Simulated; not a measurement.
# Ba2P2Ag2, a composed functional: a self-consistent calculation at fixed positions

Program: an electronic-structure code (development build), plane waves with its own PAW datasets. The cell is strained, with displaced atoms. It was generated, and needn't be a real material.

## Input

Lengths are in Å, energies in eV and positions fractional. Keys for the starting density, mixing and convergence are left out.

```yaml
crystal:
  lattice:
    - [2.252097, 3.765612, 0.109221]
    - [-2.381333, 3.840227, 0.036265]
    - [0.143251, 0.16493, 8.783254]
  atoms:
    - { symbol: Ba, position: [0.952732, 0.95341, 0.008393] }
    - { symbol: Ba, position: [0.994456, 0.067581, 0.470626] }
    - { symbol: P, position: [0.330867, 0.3289, 0.242831] }
    - { symbol: P, position: [0.639346, 0.703492, 0.733989] }
    - { symbol: Ag, position: [0.27419, 0.425973, 0.787106] }
    - { symbol: Ag, position: [0.771186, 0.663492, 0.256893] }
kpoints:
  mp_grid: { grid: [3, 3, 1], shift: [0, 0, 0] }
magnetization:
  spin_polarized: false
scf:
  occupations: { method: fermi_dirac, width: 0.0465 }
hamiltonian:
  pseudopotentials: { kind: paw }
  xc: { preset: r2scan0, exx: 0.23 }
basis:
  ecutwfc: 500
```

## Result

The hybrid ran on the mesh above. Its free energy and density were then corrected to a 5×5×2 mesh, by adding the change that an r2SCAN run showed between the two meshes.

- Free energy: -28657.5771 eV per cell, -4776.2628 eV per atom (its zero depends on the PAW datasets)
- Valence electrons: 68
- k-points at the start of the run: 5
- Spin: not polarised

Electrons near each atom are the smooth valence density's integral over a sphere (radii in Å: Ba 1.40, P 1.39, Ag 1.40). The spheres may overlap, only waves up to 11 Å⁻¹ are summed, and the values aren't ionic charges.

| Atom | Electrons |
|---|---|
| Ba 1 | 7.42 |
| Ba 2 | 7.38 |
| P 3 | 4.75 |
| P 4 | 4.45 |
| Ag 5 | 18.19 |
| Ag 6 | 18.36 |

Long-wave Fourier components of the smooth valence density, as the integral over the cell of the density times exp(-iG·r), in electrons:

| h k l | d, Å | Re | Im |
|---|---|---|---|
| 0 0 1 | 8.775 | 3.27 | -2.42 |
| 0 0 2 | 4.388 | -24.8 | 8.85 |
| 0 1 0 | 4.015 | -13.7 | 5.65 |
| 1 0 0 | 3.895 | 6.31 | 1.34 |
| 1 1 0 | 3.799 | -12.3 | 9.02 |
| 0 1 -1 | 3.662 | -15.6 | 6.40 |
| 0 1 1 | 3.639 | 10.9 | -4.72 |
| 1 0 1 | 3.625 | 22.9 | -8.47 |
| 1 1 1 | 3.537 | -15.2 | 15.5 |
| 1 0 -1 | 3.499 | -23.9 | 2.33 |
| 1 1 -1 | 3.438 | 13.8 | -0.02 |
| 1 0 2 | 2.984 | 13.1 | 0.52 |
| 0 1 -2 | 2.974 | 21.5 | -1.38 |
| 0 1 2 | 2.950 | 26.0 | -10.7 |

This state isn't known to be the ground state.
